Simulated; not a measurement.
# LiSi3Pd, PBE: a self-consistent calculation at fixed positions

Program: an electronic-structure code (development build), plane waves with its own PAW datasets. The cell is strained, with displaced atoms. It was generated, and needn't be a real material.

## Input

Lengths are in Å, energies in eV and positions fractional. Keys for the starting density, mixing and convergence are left out.

```yaml
crystal:
  lattice:
    - [-0.078416, 4.13371, -0.062467]
    - [4.00379, -0.078416, 0.05421]
    - [1.893773, 2.107058, -5.250821]
  atoms:
    - { symbol: Li, position: [0.631148, 0.590073, 0.73018] }
    - { symbol: Si, position: [0.779419, 0.277716, 0.48471] }
    - { symbol: Si, position: [0.261789, 0.760505, 0.503499] }
    - { symbol: Pd, position: [0.999701, 0.01216, 0.99287] }
    - { symbol: Si, position: [0.388982, 0.397614, 0.231677] }
kpoints:
  mp_grid: { grid: [5, 5, 4], shift: [0.5, 0.0, 0.5] }
magnetization:
  spin_polarized: false
scf:
  occupations: { method: fermi_dirac }
  lower_state_search: "off"
hamiltonian:
  pseudopotentials: { kind: paw }
  xc: pbe
basis:
  ecutwfc: 420
```

## Result

- Free energy: -9082.6008 eV per cell, -1816.5202 eV per atom (its zero depends on the PAW datasets)
- Energy extrapolated to zero smearing: -9082.5518 eV per cell
- Valence electrons: 33
- k-points at the start of the run: 50
- Spin: not polarised

Electrons near each atom are the smooth valence density's integral over a sphere (radii in Å: Li 1.40, Si 1.40, Pd 1.40). The spheres may overlap, only waves up to 11 Å⁻¹ are summed, and the values aren't ionic charges.

| Atom | Electrons |
|---|---|
| Li 1 | 3.29 |
| Si 2 | 3.25 |
| Si 3 | 3.23 |
| Pd 4 | 16.93 |
| Si 5 | 3.35 |

Long-wave Fourier components of the smooth valence density, as its integral over the cell times exp(-iG·r), in electrons:

| h k l | d, Å | Re | Im |
|---|---|---|---|
| 0 0 1 | 5.244 | 10.2 | 0.36 |
| 1 0 1 | 3.882 | 11.0 | 0.24 |
| 1 0 0 | 3.805 | 11.0 | 0.43 |
| 0 1 0 | 3.770 | 10.1 | -0.92 |
| 0 1 1 | 3.706 | 11.4 | -1.12 |
| 1 -1 0 | 2.930 | 12.2 | 0.50 |
| 1 1 1 | 2.821 | 12.0 | 0.51 |
| 1 0 2 | 2.708 | 12.5 | 0.63 |
| 0 1 -1 | 2.667 | 12.1 | -0.51 |
| 1 0 -1 | 2.630 | 12.1 | 0.10 |
| 0 0 2 | 2.622 | 9.32 | 0.51 |
| 1 -1 1 | 2.602 | 11.7 | 2.39 |
| 0 1 2 | 2.599 | 12.4 | 0.07 |
| 1 -1 -1 | 2.515 | 10.2 | -0.72 |

This state isn't known to be the ground state.
